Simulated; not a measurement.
# Nd4O4Cl3, PBE: a self-consistent calculation at fixed positions

Program: an electronic-structure code (development build), plane waves with its own PAW datasets. The cell is a crystal's, with a point defect. It was generated, and needn't be a real material.

## Input

Lengths are in Å, energies in eV and positions fractional. Keys for the starting density, mixing and convergence are left out.

```yaml
crystal:
  lattice:
    - [4.00334, -1.1e-05, -7.016387]
    - [-0.040664, 4.23932, -0.024085]
    - [4.122638, -0.081317, 7.087065]
  atoms:
    - { symbol: Nd, position: [0.418746, 0.500036, 0.629256] }
    - { symbol: Nd, position: [0.89569, 0.589933, 0.090318] }
    - { symbol: Nd, position: [0.374511, 0.046341, 0.159849] }
    - { symbol: Nd, position: [0.888627, 0.994821, 0.676665] }
    - { symbol: O, position: [0.985928, 0.026787, 0.991868] }
    - { symbol: O, position: [0.526239, 0.074807, 0.531501] }
    - { symbol: O, position: [0.266534, 0.538455, 0.237472] }
    - { symbol: O, position: [0.723928, 0.557127, 0.763819] }
    - { symbol: Cl, position: [0.145611, 0.528944, 0.781307] }
    - { symbol: Cl, position: [0.112961, 0.962876, 0.471034] }
    - { symbol: Cl, position: [0.567541, 0.040694, 0.910299] }
kpoints:
  mp_grid: { grid: [3, 4, 3], shift: [0.5, 0.5, 0.5] }
magnetization:
  spin_polarized: false
scf:
  occupations: { method: fermi_dirac }
  lower_state_search: "off"
hamiltonian:
  pseudopotentials: { kind: paw }
  xc: pbe
basis:
  ecutwfc: 420
```

## Result

- Free energy: -34843.9042 eV per cell, -3167.6277 eV per atom (its zero depends on the PAW datasets)
- Energy extrapolated to zero smearing: -34842.6161 eV per cell
- Valence electrons: 101
- k-points at the start of the run: 18
- Spin: not polarised

Electrons near each atom are the smooth valence density's integral over a sphere (radii in Å: Nd 1.40, O 0.95, Cl 1.28). The spheres may overlap, only waves up to 11 Å⁻¹ are summed, and the values aren't ionic charges.

| Atom | Electrons |
|---|---|
| Nd 1 | 11.57 |
| Nd 2 | 11.49 |
| Nd 3 | 11.39 |
| Nd 4 | 11.49 |
| O 5 | 5.61 |
| O 6 | 5.55 |
| O 7 | 5.53 |
| O 8 | 5.64 |
| Cl 9 | 6.29 |
| Cl 10 | 6.25 |
| Cl 11 | 6.26 |

Long-wave Fourier components of the smooth valence density, as its integral over the cell times exp(-iG·r), in electrons:

| h k l | d, Å | Re | Im |
|---|---|---|---|
| 0 0 1 | 7.092 | 4.27 | 12.6 |
| 1 0 -1 | 7.051 | 24.1 | 5.75 |
| 1 0 0 | 6.988 | 1.09 | -4.41 |
| 0 1 0 | 4.239 | 5.72 | 3.24 |
| 1 0 -2 | 4.099 | 3.82 | 2.03 |
| 1 0 1 | 4.062 | -4.57 | 6.16 |
| 2 0 -1 | 4.039 | -8.34 | 0.86 |
| 0 1 -1 | 3.675 | -1.47 | 5.08 |
| 1 1 -1 | 3.651 | -8.36 | -19.1 |
| 1 -1 0 | 3.642 | 3.67 | -5.24 |
| 1 -1 -1 | 3.615 | 2.55 | -19.4 |
| 1 1 0 | 3.606 | -1.84 | 11.8 |
| 0 1 1 | 3.603 | -1.31 | -0.77 |
| 0 0 2 | 3.546 | -3.54 | -22.7 |

This state isn't known to be the ground state.
